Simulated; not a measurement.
# Si6Nb3, PBE: a self-consistent calculation at fixed positions

Program: an electronic-structure code (development build), plane waves with its own PAW datasets. The cell matches entry 1539276 of the Crystallography Open Database, at 0.994 times its volume per atom.

## Input

Lengths are in Å, energies in eV and positions fractional. Keys for the starting density, mixing and convergence are left out.

```yaml
crystal:
  lattice:
    - [4.784522, 0.0, 0.0]
    - [-2.392261, 4.143522, 0.0]
    - [0.0, 0.0, 6.575973]
  atoms:
    - { symbol: Si, position: [0.167, 0.334, 0.0] }
    - { symbol: Si, position: [0.833, 0.167, 0.66667] }
    - { symbol: Si, position: [0.666, 0.833, 0.33333] }
    - { symbol: Si, position: [0.833, 0.666, 0.0] }
    - { symbol: Si, position: [0.167, 0.833, 0.66667] }
    - { symbol: Si, position: [0.334, 0.167, 0.33333] }
    - { symbol: Nb, position: [0.5, 0.0, 0.0] }
    - { symbol: Nb, position: [0.5, 0.5, 0.66667] }
    - { symbol: Nb, position: [0.0, 0.5, 0.33333] }
kpoints:
  mp_grid: { grid: [4, 4, 3], shift: [0.0, 0.0, 0.5] }
magnetization:
  spin_polarized: false
scf:
  occupations: { method: fermi_dirac, width: 0.0214 }
  lower_state_search: "off"
hamiltonian:
  pseudopotentials: { kind: paw }
  xc: pbe
basis:
  ecutwfc: 420
```

## Result

- Free energy: -17476.6296 eV per cell, -1941.8477 eV per atom (its zero depends on the PAW datasets)
- Energy extrapolated to zero smearing: -17476.6254 eV per cell
- Valence electrons: 63
- k-points at the start of the run: 8
- Spin: not polarised

Electrons near each atom are the smooth valence density's integral over a sphere (radii in Å: Si 1.40, Nb 1.40). The spheres may overlap, only waves up to 11 Å⁻¹ are summed, and the values aren't ionic charges.

| Atom | Electrons |
|---|---|
| Si 1 | 3.65 |
| Si 2 | 3.65 |
| Si 3 | 3.65 |
| Si 4 | 3.65 |
| Si 5 | 3.65 |
| Si 6 | 3.65 |
| Nb 7 | 11.65 |
| Nb 8 | 11.65 |
| Nb 9 | 11.65 |

Long-wave Fourier components of the smooth valence density, as its integral over the cell times exp(-iG·r), in electrons:

| h k l | d, Å | Re | Im |
|---|---|---|---|
| 0 1 0 | 4.144 | -7.00 | 0.00 |
| 1 0 0 | 4.144 | -7.00 | 0.00 |
| 1 -1 0 | 4.144 | -7.00 | 0.00 |
| 0 1 1 | 3.506 | 12.9 | 0.00 |
| 0 1 -1 | 3.506 | 12.9 | 0.00 |
| 1 0 1 | 3.506 | -6.43 | -11.1 |
| 1 0 -1 | 3.506 | -6.43 | 11.1 |
| 1 -1 1 | 3.506 | -6.43 | 11.1 |
| 1 -1 -1 | 3.506 | -6.43 | -11.1 |
| 0 1 2 | 2.576 | 9.98 | 0.00 |
| 0 1 -2 | 2.576 | 9.98 | 0.00 |
| 1 0 2 | 2.576 | -4.99 | 8.65 |
| 1 0 -2 | 2.576 | -4.99 | -8.65 |
| 1 -1 2 | 2.576 | -4.99 | -8.65 |

This state isn't known to be the ground state.
